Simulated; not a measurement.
# Ti4O12Ba4, PBE +U: a self-consistent calculation at fixed positions

Program: an electronic-structure code (development build), plane waves with its own PAW datasets. The cell is a crystal's, with a point defect. It was generated, and needn't be a real material.

## Input

Lengths are in Å, energies in eV and positions fractional. Keys for the starting density, mixing and convergence are left out.

```yaml
crystal:
  lattice:
    - [4.02853138, 4.02853138, 0.0]
    - [-4.02853138, 4.02853138, 0.0]
    - [0.0, 0.0, 8.05706275]
  atoms:
    - { symbol: Ti, position: [0.0, 0.0, 0.0], spin: 1.0 }
    - { symbol: Ti, position: [0.0, 0.0, 0.5] }
    - { symbol: Ti, position: [0.5, 0.5, 0.0] }
    - { symbol: Ti, position: [0.5, 0.5, 0.5] }
    - { symbol: O, position: [0.262191671, 0.737808329, 0.0] }
    - { symbol: O, position: [0.25, 0.75, 0.5] }
    - { symbol: O, position: [0.737808329, 0.262191671, 0.0] }
    - { symbol: O, position: [0.75, 0.25, 0.5] }
    - { symbol: O, position: [0.262191671, 0.262191671, 0.0] }
    - { symbol: O, position: [0.25, 0.25, 0.5] }
    - { symbol: O, position: [0.737808329, 0.737808329, 0.0] }
    - { symbol: O, position: [0.75, 0.75, 0.5] }
    - { symbol: O, position: [0.0, 0.0, 0.262191671] }
    - { symbol: O, position: [0.0, 0.0, 0.737808329] }
    - { symbol: O, position: [0.5, 0.5, 0.25] }
    - { symbol: O, position: [0.5, 0.5, 0.75] }
    - { symbol: Ba, position: [0.5, 0.0, 0.25] }
    - { symbol: Ba, position: [0.5, 0.0, 0.75] }
    - { symbol: Ba, position: [0.0, 0.5, 0.25] }
    - { symbol: Ba, position: [0.0, 0.5, 0.75] }
kpoints:
  mp_grid: { grid: [3, 3, 3], shift: [0.5, 0.5, 0.0] }
magnetization:
  spin_polarized: true
scf:
  occupations: { method: fermi_dirac, width: 0.0191 }
hamiltonian:
  pseudopotentials: { kind: paw }
  xc: pbe
  hubbard:
    projectors: all-electron-ortho-atomic
    sites: [{ species: Ti, l: d, u_eff: 3.68 }]
basis:
  ecutwfc: 420
total_charge: -1
```

## Result

- Free energy: -40612.9110 eV per cell, -2030.6455 eV per atom (its zero depends on the PAW datasets)
- Energy extrapolated to zero smearing: -40612.9110 eV per cell
- Valence electrons: 161
- k-points at the start of the run: 14 (the crystal's symmetry wasn't imposed)
- Spin: collinear
- Total spin moment of the cell: about 1.0 μB

Electrons near each atom are the smooth valence density's integral over a sphere (radii in Å: Ti 1.40, O 0.95, Ba 1.40). The spheres may overlap, only waves up to 11 Å⁻¹ are summed, and the values aren't ionic charges. The spin moments are the program's own, from other spheres that don't overlap.

| Atom | Electrons | Spin moment, μB |
|---|---|---|
| Ti 1 | 11.13 | 0.70 |
| Ti 2 | 11.83 | 0.03 |
| Ti 3 | 12.11 | 0.02 |
| Ti 4 | 11.54 | 0.01 |
| O 5 | 5.74 | -0.01 |
| O 6 | 5.73 | 0.00 |
| O 7 | 5.74 | -0.01 |
| O 8 | 5.73 | 0.00 |
| O 9 | 5.74 | -0.01 |
| O 10 | 5.73 | 0.00 |
| O 11 | 5.74 | -0.01 |
| O 12 | 5.73 | 0.00 |
| O 13 | 5.74 | -0.01 |
| O 14 | 5.74 | -0.01 |
| O 15 | 5.73 | 0.00 |
| O 16 | 5.73 | 0.00 |
| Ba 17 | 7.47 | 0.00 |
| Ba 18 | 7.47 | 0.00 |
| Ba 19 | 7.47 | 0.00 |
| Ba 20 | 7.47 | 0.00 |

Long-wave Fourier components of the smooth valence density, as its integral over the cell times exp(-iG·r), in electrons:

| h k l | d, Å | Re | Im |
|---|---|---|---|
| 0 0 1 | 8.057 | -0.81 | 0.00 |
| 0 1 0 | 5.697 | -1.67 | 0.00 |
| 1 0 0 | 5.697 | -1.71 | 0.00 |
| 0 1 1 | 4.652 | -2.46 | 0.00 |
| 0 1 -1 | 4.652 | -2.46 | 0.00 |
| 1 0 1 | 4.652 | -2.49 | 0.00 |
| 1 0 -1 | 4.652 | -2.49 | 0.00 |
| 1 1 0 | 4.029 | 34.3 | 0.00 |
| 1 -1 0 | 4.029 | 34.3 | 0.00 |
| 0 0 2 | 4.029 | 34.2 | 0.00 |
| 1 1 1 | 3.603 | -0.56 | 0.00 |
| 1 1 -1 | 3.603 | -0.56 | 0.00 |
| 1 -1 1 | 3.603 | -0.56 | 0.00 |
| 1 -1 -1 | 3.603 | -0.56 | 0.00 |

This state isn't known to be the ground state.
